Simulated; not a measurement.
# NH2, a composed functional: a self-consistent calculation at fixed positions

Program: an electronic-structure code (development build), plane waves with its own PAW datasets. The system is an isolated atom, molecule or cluster in a periodic box.

## Input

Lengths are in Å, energies in eV and positions fractional. Keys for the starting density, mixing and convergence are left out.

```yaml
crystal:
  lattice:
    - [10.354974, 0.0, 0.0]
    - [0.0, 10.193384, 0.0]
    - [0.0, 0.0, 10.073156]
  atoms:
    - { symbol: "N", position: [0.522113519, 0.492849047, 0.455329625], spin: 1.0 }
    - { symbol: H, position: [0.552114227, 0.449898964, 0.544670375] }
    - { symbol: H, position: [0.447885773, 0.550101036, 0.478676136] }
kpoints:
  mp_grid: { grid: [1, 1, 1], shift: [0.0, 0.0, 0.0] }
magnetization:
  spin_polarized: true
scf:
  occupations: { method: fermi_dirac }
hamiltonian:
  pseudopotentials: { kind: paw }
  xc: { exchange: { b88: 0.63, slater: 0.37 }, correlation: pbe }
basis:
  ecutwfc: 420
```

## Result

- Free energy: -407.7379 eV per cell, -135.9126 eV per atom (its zero depends on the PAW datasets)
- Energy extrapolated to zero smearing: -407.7379 eV per cell
- Valence electrons: 7
- k-points at the start of the run: 1
- Spin: collinear
- Total spin moment of the cell: about 1.0 μB

Electrons near each atom are the smooth valence density's integral over a sphere (radii in Å: N 1.02, H 0.66). The spheres may overlap, only waves up to 11 Å⁻¹ are summed, and the values aren't ionic charges. The spin moments are the program's own, from other spheres that don't overlap.

| Atom | Electrons | Spin moment, μB |
|---|---|---|
| N 1 | 4.96 | 0.23 |
| H 2 | 0.91 | -0.01 |
| H 3 | 1.01 | 0.00 |

Long-wave Fourier components of the smooth valence density, as its integral over the cell times exp(-iG·r), in electrons:

| h k l | d, Å | Re | Im |
|---|---|---|---|
| 1 0 0 | 10.355 | -6.60 | 0.74 |
| 0 1 0 | 10.193 | -6.65 | -0.24 |
| 0 0 1 | 10.073 | -6.44 | -1.37 |
| 1 1 0 | 7.264 | 6.44 | -0.48 |
| 1 -1 0 | 7.264 | 6.10 | -0.94 |
| 1 0 1 | 7.220 | 6.21 | 0.63 |
| 1 0 -1 | 7.220 | 5.94 | -1.97 |
| 0 1 1 | 7.165 | 6.13 | 1.53 |
| 0 1 -1 | 7.165 | 6.10 | -1.10 |
| 1 1 1 | 5.892 | -6.08 | -0.81 |
| 1 1 -1 | 5.892 | -5.80 | 1.69 |
| 1 -1 1 | 5.892 | -5.73 | -0.40 |
| 1 -1 -1 | 5.892 | -5.49 | 2.09 |
| 2 0 0 | 5.178 | 5.54 | -1.30 |

This state isn't known to be the ground state.
